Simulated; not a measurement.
# SrC2Ag4, PBE: a self-consistent calculation at fixed positions

Program: an electronic-structure code (development build), plane waves with its own PAW datasets. The cell is a known structure type with other elements put in, at an estimated volume. It was generated, and needn't be a real material.

## Input

Lengths are in Å, energies in eV and positions fractional. Keys for the starting density, mixing and convergence are left out.

```yaml
crystal:
  lattice:
    - [2.104103, 3.644409, 0.0]
    - [-2.104103, 3.644409, 0.0]
    - [0.0, -2.429606, 7.827014]
  atoms:
    - { symbol: Sr, position: [0.0, 0.0, 0.0] }
    - { symbol: C, position: [0.2474, 0.2474, 0.7422] }
    - { symbol: C, position: [0.7526, 0.7526, 0.2578] }
    - { symbol: Ag, position: [0.1434, 0.1434, 0.4302] }
    - { symbol: Ag, position: [0.8566, 0.8566, 0.5698] }
    - { symbol: Ag, position: [0.4385, 0.4385, 0.3155] }
    - { symbol: Ag, position: [0.5615, 0.5615, 0.6845] }
kpoints:
  mp_grid: { grid: [5, 5, 3], shift: [0.5, 0.5, 0.0] }
magnetization:
  spin_polarized: false
scf:
  occupations: { method: cold, width: 0.0159 }
  lower_state_search: "off"
hamiltonian:
  pseudopotentials: { kind: paw }
  xc: pbe
basis:
  ecutwfc: 420
```

## Result

- Free energy: -34400.7225 eV per cell, -4914.3889 eV per atom (its zero depends on the PAW datasets)
- Energy extrapolated to zero smearing: -34400.7224 eV per cell
- Valence electrons: 94
- k-points at the start of the run: 24
- Spin: not polarised

Electrons near each atom are the smooth valence density's integral over a sphere (radii in Å: Sr 1.40, C 1.06, Ag 1.40). The spheres may overlap, only waves up to 11 Å⁻¹ are summed, and the values aren't ionic charges.

| Atom | Electrons |
|---|---|
| Sr 1 | 7.98 |
| C 2 | 3.28 |
| C 3 | 3.28 |
| Ag 4 | 18.33 |
| Ag 5 | 18.33 |
| Ag 6 | 18.24 |
| Ag 7 | 18.24 |

Long-wave Fourier components of the smooth valence density, as its integral over the cell times exp(-iG·r), in electrons:

| h k l | d, Å | Re | Im |
|---|---|---|---|
| 0 0 1 | 7.827 | -38.1 | 0.00 |
| 0 0 2 | 3.913 | -1.05 | 0.00 |
| 0 1 0 | 3.601 | -2.98 | 0.00 |
| 1 0 0 | 3.601 | -2.98 | 0.00 |
| 1 1 -1 | 3.601 | -2.99 | 0.00 |
| 0 1 -1 | 3.481 | 13.5 | 0.00 |
| 1 0 -1 | 3.481 | 13.5 | 0.00 |
| 1 1 0 | 3.481 | 13.5 | 0.00 |
| 0 1 1 | 3.096 | -12.9 | 0.00 |
| 1 0 1 | 3.096 | -12.9 | 0.00 |
| 1 1 -2 | 3.096 | -12.9 | 0.00 |
| 0 1 -2 | 2.879 | 8.21 | 0.00 |
| 1 0 -2 | 2.879 | 8.21 | 0.00 |
| 1 1 1 | 2.879 | 8.20 | 0.00 |

This state isn't known to be the ground state.
